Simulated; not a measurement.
# S4Cu2Sc2, PBEsol: a self-consistent calculation at fixed positions

Program: an electronic-structure code (development build), plane waves with its own PAW datasets. The cell is a slab in vacuum. It was generated, and needn't be a real material.

## Input

Lengths are in Å, energies in eV and positions fractional. Keys for the starting density, mixing and convergence are left out.

```yaml
crystal:
  lattice:
    - [6.183112, 0.0, 0.0]
    - [-0.037423, -3.692122, 0.0]
    - [0.0, 0.0, 22.50505658]
  atoms:
    - { symbol: S, position: [0.75805, 0.59862, 0.42315615] }
    - { symbol: S, position: [0.72835, 0.126619, 0.57530749] }
    - { symbol: S, position: [0.228641, 0.09493, 0.47438937] }
    - { symbol: S, position: [0.218435, 0.650564, 0.6205578] }
    - { symbol: Cu, position: [0.380941, 0.620428, 0.42543918] }
    - { symbol: Cu, position: [0.373328, 0.12039, 0.5760167] }
    - { symbol: Sc, position: [0.00299, 0.096642, 0.3794422] }
    - { symbol: Sc, position: [0.983204, 0.615679, 0.52766337] }
kpoints:
  mp_grid: { grid: [3, 5, 1], shift: [0.5, 0.5, 0.0] }
magnetization:
  spin_polarized: false
scf:
  occupations: { method: fermi_dirac }
hamiltonian:
  pseudopotentials: { kind: paw }
  xc: pbesol
basis:
  ecutwfc: 420
efield:
  axis: 3
  dipole_correction: true
  amplitude: 0.055
```

## Result

- Free energy: -20945.0581 eV per cell, -2618.1323 eV per atom (its zero depends on the PAW datasets)
- Energy extrapolated to zero smearing: -20944.9581 eV per cell
- Valence electrons: 84
- k-points at the start of the run: 8
- Spin: not polarised

Electrons near each atom are the smooth valence density's integral over a sphere (radii in Å: S 1.32, Cu 1.40, Sc 1.40). The spheres may overlap, only waves up to 11 Å⁻¹ are summed, and the values aren't ionic charges.

| Atom | Electrons |
|---|---|
| S 1 | 5.33 |
| S 2 | 5.26 |
| S 3 | 5.46 |
| S 4 | 5.22 |
| Cu 5 | 18.49 |
| Cu 6 | 18.72 |
| Sc 7 | 9.44 |
| Sc 8 | 9.52 |

Long-wave Fourier components of the smooth valence density, as its integral over the cell times exp(-iG·r), in electrons:

| h k l | d, Å | Re | Im |
|---|---|---|---|
| 0 0 1 | 22.505 | -72.9 | -2.28 |
| 0 0 2 | 11.252 | 44.4 | 2.82 |
| 0 0 3 | 7.502 | -10.3 | -1.08 |
| 1 0 0 | 6.183 | -5.68 | -23.6 |
| 1 0 1 | 5.962 | 8.37 | 16.2 |
| 1 0 -1 | 5.962 | 3.24 | 24.7 |
| 0 0 4 | 5.626 | -17.2 | -2.13 |
| 1 0 2 | 5.419 | -8.40 | -6.98 |
| 1 0 -2 | 5.419 | -1.97 | -17.8 |
| 1 0 3 | 4.771 | 3.16 | 0.27 |
| 1 0 -3 | 4.771 | 0.48 | 4.74 |
| 0 0 5 | 4.501 | 31.8 | 5.28 |
| 1 0 4 | 4.161 | 7.27 | 2.37 |
| 1 0 -4 | 4.161 | 3.21 | 9.74 |

This state isn't known to be the ground state.
